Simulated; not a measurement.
# Fe4Ge4Er2, PBE: a self-consistent calculation at fixed positions

Program: an electronic-structure code (development build), plane waves with its own PAW datasets. The cell is strained, with displaced atoms. It was generated, and needn't be a real material.

## Input

Lengths are in Å, energies in eV and positions fractional. Keys for the starting density, mixing and convergence are left out.

```yaml
crystal:
  lattice:
    - [-2.008465, 2.007692, 5.328379]
    - [4.019516, 0.014679, -0.004565]
    - [0.029358, 8.093567, -0.012622]
  atoms:
    - { symbol: Fe, position: [0.52645, 0.293853, 0.651188] }
    - { symbol: Fe, position: [0.547138, 0.29969, 0.099278] }
    - { symbol: Fe, position: [0.486977, 0.781956, 0.873497] }
    - { symbol: Fe, position: [0.495827, 0.781181, 0.332355] }
    - { symbol: Ge, position: [0.747633, 0.370543, 0.295083] }
    - { symbol: Ge, position: [0.794081, 0.433438, 0.828311] }
    - { symbol: Ge, position: [0.295698, 0.661226, 0.151106] }
    - { symbol: Ge, position: [0.270715, 0.611164, 0.705609] }
    - { symbol: Er, position: [0.015782, 0.033287, 0.983033] }
    - { symbol: Er, position: [0.05091, 0.017122, 0.472904] }
kpoints:
  mp_grid: { grid: [4, 5, 3], shift: [0.0, 0.5, 0.0] }
magnetization:
  spin_polarized: false
scf:
  occupations: { method: fermi_dirac }
  lower_state_search: "off"
hamiltonian:
  pseudopotentials: { kind: paw }
  xc: pbe
basis:
  ecutwfc: 420
```

## Result

- Free energy: -59275.3212 eV per cell, -5927.5321 eV per atom (its zero depends on the PAW datasets)
- Energy extrapolated to zero smearing: -59274.5990 eV per cell
- Valence electrons: 164
- k-points at the start of the run: 31
- Spin: not polarised

Electrons near each atom are the smooth valence density's integral over a sphere (radii in Å: Fe 1.40, Ge 1.40, Er 1.40). The spheres may overlap, only waves up to 11 Å⁻¹ are summed, and the values aren't ionic charges.

| Atom | Electrons |
|---|---|
| Fe 1 | 15.69 |
| Fe 2 | 16.15 |
| Fe 3 | 16.18 |
| Fe 4 | 15.89 |
| Ge 5 | 13.20 |
| Ge 6 | 13.42 |
| Ge 7 | 13.63 |
| Ge 8 | 13.43 |
| Er 9 | 20.05 |
| Er 10 | 19.91 |

Long-wave Fourier components of the smooth valence density, as its integral over the cell times exp(-iG·r), in electrons:

| h k l | d, Å | Re | Im |
|---|---|---|---|
| 0 0 1 | 7.574 | 13.3 | 0.74 |
| 1 0 1 | 5.332 | -1.00 | 6.17 |
| 1 0 0 | 5.329 | -21.6 | -2.66 |
| 0 0 2 | 3.787 | -3.03 | 7.47 |
| 1 0 2 | 3.779 | 17.6 | 6.36 |
| 1 0 -1 | 3.777 | -7.67 | 1.60 |
| 1 -1 0 | 3.764 | -0.08 | -1.05 |
| 0 1 0 | 3.758 | -1.31 | -0.67 |
| 0 1 1 | 3.558 | -2.30 | -4.99 |
| 1 -1 1 | 3.540 | -2.90 | 6.44 |
| 1 -1 -1 | 3.223 | -6.66 | 3.19 |
| 0 1 -1 | 3.203 | -6.01 | 7.98 |
| 0 1 2 | 2.862 | 21.6 | 5.93 |
| 2 0 1 | 2.847 | -2.51 | 8.86 |

This state isn't known to be the ground state.
